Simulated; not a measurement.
# Na2Se4Nb2, r2SCAN with spin-orbit coupling: a self-consistent calculation at fixed positions

Program: an electronic-structure code (development build), plane waves with its own PAW datasets. The cell is a known structure type with other elements put in, at an estimated volume. It was generated, and needn't be a real material.

## Input

Lengths are in Å, energies in eV and positions fractional. Keys for the starting density, mixing and convergence are left out.

```yaml
crystal:
  lattice:
    - [3.287297, 0.0, 0.0]
    - [-1.643649, 2.846884, 0.0]
    - [0.0, 0.0, 16.09642]
  atoms:
    - { symbol: Na, position: [0.0, 0.0, 0.0] }
    - { symbol: Na, position: [0.0, 0.0, 0.5] }
    - { symbol: Se, position: [0.3333, 0.6667, 0.152] }
    - { symbol: Se, position: [0.6666, 0.3333, 0.652] }
    - { symbol: Se, position: [0.3333, 0.6667, 0.348] }
    - { symbol: Se, position: [0.6667, 0.3334, 0.848] }
    - { symbol: Nb, position: [0.0, 0.0, 0.25] }
    - { symbol: Nb, position: [0.0, 0.0, 0.75] }
kpoints:
  mp_grid: { grid: [6, 6, 2], shift: [0.0, 0.0, 0.5] }
magnetization:
  noncollinear: true
  spin_orbit: true
scf:
  occupations: { method: fermi_dirac }
hamiltonian:
  pseudopotentials: { kind: paw_fr }
  xc: r2scan
basis:
  ecutwfc: 500
```

## Result

- Free energy: -34000.2870 eV per cell, -4250.0359 eV per atom (its zero depends on the PAW datasets)
- Energy extrapolated to zero smearing: -34000.2772 eV per cell
- Valence electrons: 108
- k-points at the start of the run: 21
- Spin: spinor wavefunctions, with every site's spin moment under 0.01 μB

Electrons near each atom are the smooth valence density's integral over a sphere (radii in Å: Na 1.40, Se 1.40, Nb 1.40). The spheres may overlap, only waves up to 11 Å⁻¹ are summed, and the values aren't ionic charges.

| Atom | Electrons |
|---|---|
| Na 1 | 8.26 |
| Na 2 | 8.26 |
| Se 3 | 15.48 |
| Se 4 | 15.48 |
| Se 5 | 15.48 |
| Se 6 | 15.48 |
| Nb 7 | 11.84 |
| Nb 8 | 11.84 |

Long-wave Fourier components of the smooth valence density, as the integral over the cell of the density times exp(-iG·r), in electrons:

| h k l | d, Å | Re | Im |
|---|---|---|---|
| 0 0 2 | 8.048 | -26.8 | 0.00 |
| 0 0 4 | 4.024 | -7.58 | 0.00 |
| 1 0 0 | 2.847 | 4.75 | 0.00 |
| 0 1 0 | 2.847 | 4.75 | 0.00 |
| 1 -1 0 | 2.847 | 4.74 | -0.01 |
| 0 1 1 | 2.803 | 29.5 | 0.00 |
| 0 1 -1 | 2.803 | -29.5 | 0.01 |
| 1 0 1 | 2.803 | -29.5 | 0.00 |
| 1 0 -1 | 2.803 | 29.5 | 0.01 |
| 1 -1 1 | 2.803 | 29.5 | 0.01 |
| 1 -1 -1 | 2.803 | -29.5 | -0.01 |
| 0 1 2 | 2.684 | 7.50 | -0.01 |
| 0 1 -2 | 2.684 | 7.51 | 0.00 |
| 1 0 2 | 2.684 | 7.50 | 0.01 |

This state isn't known to be the ground state.
